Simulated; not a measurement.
# ReO6YSr2, PBE: a self-consistent calculation at fixed positions

Program: an electronic-structure code (development build), plane waves with its own PAW datasets. The cell is strained, with displaced atoms. It was generated, and needn't be a real material.

## Input

Lengths are in Å, energies in eV and positions fractional. Keys for the starting density, mixing and convergence are left out.

```yaml
crystal:
  lattice:
    - [-0.018658, 4.089248, 4.107523]
    - [4.097936, -0.009535, 4.0984]
    - [4.079515, 4.061704, 0.008886]
  atoms:
    - { symbol: Re, position: [0.002022, 0.997, 0.002286] }
    - { symbol: O, position: [0.746568, 0.250938, 0.25835] }
    - { symbol: O, position: [0.244834, 0.746667, 0.255611] }
    - { symbol: O, position: [0.249054, 0.752054, 0.744293] }
    - { symbol: O, position: [0.752718, 0.249676, 0.750884] }
    - { symbol: O, position: [0.247287, 0.247779, 0.751883] }
    - { symbol: O, position: [0.75488, 0.742496, 0.254317] }
    - { symbol: "Y", position: [0.500288, 0.495253, 0.502914] }
    - { symbol: Sr, position: [0.246268, 0.255317, 0.244673] }
    - { symbol: Sr, position: [0.75541, 0.750163, 0.745284] }
kpoints:
  mp_grid: { grid: [4, 4, 4], shift: [0.5, 0.5, 0.0] }
magnetization:
  spin_polarized: false
scf:
  occupations: { method: fermi_dirac }
  lower_state_search: "off"
hamiltonian:
  pseudopotentials: { kind: paw }
  xc: pbe
basis:
  ecutwfc: 420
```

## Result

- Free energy: -25219.0207 eV per cell, -2521.9021 eV per atom (its zero depends on the PAW datasets)
- Energy extrapolated to zero smearing: -25218.9369 eV per cell
- Valence electrons: 82
- k-points at the start of the run: 32
- Spin: not polarised

Electrons near each atom are the smooth valence density's integral over a sphere (radii in Å: Re 1.40, O 0.95, Y 1.40, Sr 1.40). The spheres may overlap, only waves up to 11 Å⁻¹ are summed, and the values aren't ionic charges.

| Atom | Electrons |
|---|---|
| Re 1 | 13.84 |
| O 2 | 5.72 |
| O 3 | 5.72 |
| O 4 | 5.71 |
| O 5 | 5.72 |
| O 6 | 5.72 |
| O 7 | 5.71 |
| Y 8 | 10.04 |
| Sr 9 | 7.98 |
| Sr 10 | 7.98 |

Long-wave Fourier components of the smooth valence density, as its integral over the cell times exp(-iG·r), in electrons:

| h k l | d, Å | Re | Im |
|---|---|---|---|
| 1 0 0 | 4.747 | 4.25 | -0.12 |
| 0 1 0 | 4.732 | 2.93 | -0.03 |
| 1 1 1 | 4.718 | 3.21 | -0.16 |
| 0 0 1 | 4.704 | 2.68 | -0.01 |
| 1 1 0 | 4.098 | 15.6 | 0.55 |
| 0 1 1 | 4.098 | 15.6 | 0.16 |
| 1 0 1 | 4.080 | 15.5 | -0.84 |
| 1 -1 0 | 2.905 | 12.9 | -0.81 |
| 2 1 1 | 2.898 | 12.9 | -0.04 |
| 1 0 -1 | 2.898 | 12.9 | -0.29 |
| 1 2 1 | 2.898 | 12.9 | 0.12 |
| 0 1 -1 | 2.885 | 12.8 | -0.66 |
| 1 1 2 | 2.878 | 12.8 | 0.30 |
| 1 -1 -1 | 2.477 | 2.77 | -0.05 |

This state isn't known to be the ground state.
